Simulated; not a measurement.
# Sb2Na2Ti2O, PBE with spin-orbit coupling: a self-consistent calculation at fixed positions

Program: an electronic-structure code (development build), plane waves with its own PAW datasets. The cell matches entry 1521710 of the Crystallography Open Database, at 1.015 times its volume per atom.

## Input

Lengths are in Å, energies in eV and positions fractional. Keys for the starting density, mixing and convergence are left out.

```yaml
crystal:
  lattice:
    - [0.0, 4.173169, 0.0]
    - [4.173169, 0.0, 0.0]
    - [2.086584, 2.086584, -8.31997]
  atoms:
    - { symbol: Sb, position: [0.12149, 0.12149, 0.75702] }
    - { symbol: Sb, position: [0.87851, 0.87851, 0.24298] }
    - { symbol: Na, position: [0.3188, 0.3188, 0.3624] }
    - { symbol: Na, position: [0.6812, 0.6812, 0.6376] }
    - { symbol: Ti, position: [0.5, 0.0, 0.0], spin: 1, spin_axis: [0.23637, 0.23637, -0.94248] }
    - { symbol: Ti, position: [0.0, 0.5, 0.0], spin: 1, spin_axis: [0.23637, 0.23637, -0.94248] }
    - { symbol: O, position: [0.5, 0.5, 0.0] }
kpoints:
  mp_grid: { grid: [5, 5, 2], shift: [0.5, 0.5, 0.5] }
magnetization:
  noncollinear: true
  spin_orbit: true
scf:
  occupations: { method: cold, width: 0.0435 }
hamiltonian:
  pseudopotentials: { kind: paw_fr }
  xc: pbe
basis:
  ecutwfc: 420
```

## Result

- Free energy: -21518.7680 eV per cell, -3074.1097 eV per atom (its zero depends on the PAW datasets)
- Energy extrapolated to zero smearing: -21518.7677 eV per cell
- Valence electrons: 78
- k-points at the start of the run: 15
- Spin: spinor wavefunctions
- Total spin moment of the cell: about (0.3, 0.3, -0.1) μB

Electrons near each atom are the smooth valence density's integral over a sphere (radii in Å: Sb 1.40, Na 1.40, Ti 1.40, O 0.95). The spheres may overlap, only waves up to 11 Å⁻¹ are summed, and the values aren't ionic charges. The spin moments are the program's own, under a smooth weight round each atom that overlaps its neighbours', so an atom can show some of a neighbour's spin and they needn't add up to the total.

| Atom | Electrons | Spin moment (x, y, z), μB |
|---|---|---|
| Sb 1 | 13.27 | 0.00, 0.00, 0.00 |
| Sb 2 | 13.27 | 0.00, 0.00, 0.00 |
| Na 3 | 8.30 | 0.00, 0.00, 0.00 |
| Na 4 | 8.30 | 0.00, 0.00, 0.00 |
| Ti 5 | 11.01 | 0.14, 0.13, -0.05 |
| Ti 6 | 11.01 | 0.13, 0.14, -0.05 |
| O 7 | 5.69 | 0.01, 0.01, -0.01 |

Long-wave Fourier components of the smooth valence density, as its integral over the cell times exp(-iG·r), in electrons:

| h k l | d, Å | Re | Im |
|---|---|---|---|
| 0 0 1 | 8.320 | 18.2 | 0.00 |
| 0 0 2 | 4.160 | -1.61 | 0.00 |
| 0 1 0 | 4.048 | 4.68 | 0.00 |
| 1 0 0 | 4.048 | 4.68 | 0.00 |
| 0 1 1 | 4.048 | 4.68 | 0.00 |
| 1 0 1 | 4.048 | 4.68 | 0.00 |
| 0 1 -1 | 3.335 | -4.12 | 0.00 |
| 1 0 -1 | 3.335 | -4.12 | 0.00 |
| 0 1 2 | 3.335 | -4.12 | 0.00 |
| 1 0 2 | 3.335 | -4.12 | 0.00 |
| 1 -1 0 | 2.951 | 20.8 | 0.00 |
| 1 1 1 | 2.951 | 20.8 | 0.00 |
| 1 1 0 | 2.781 | -17.0 | 0.00 |
| 1 -1 1 | 2.781 | -17.0 | 0.00 |

This state isn't known to be the ground state.
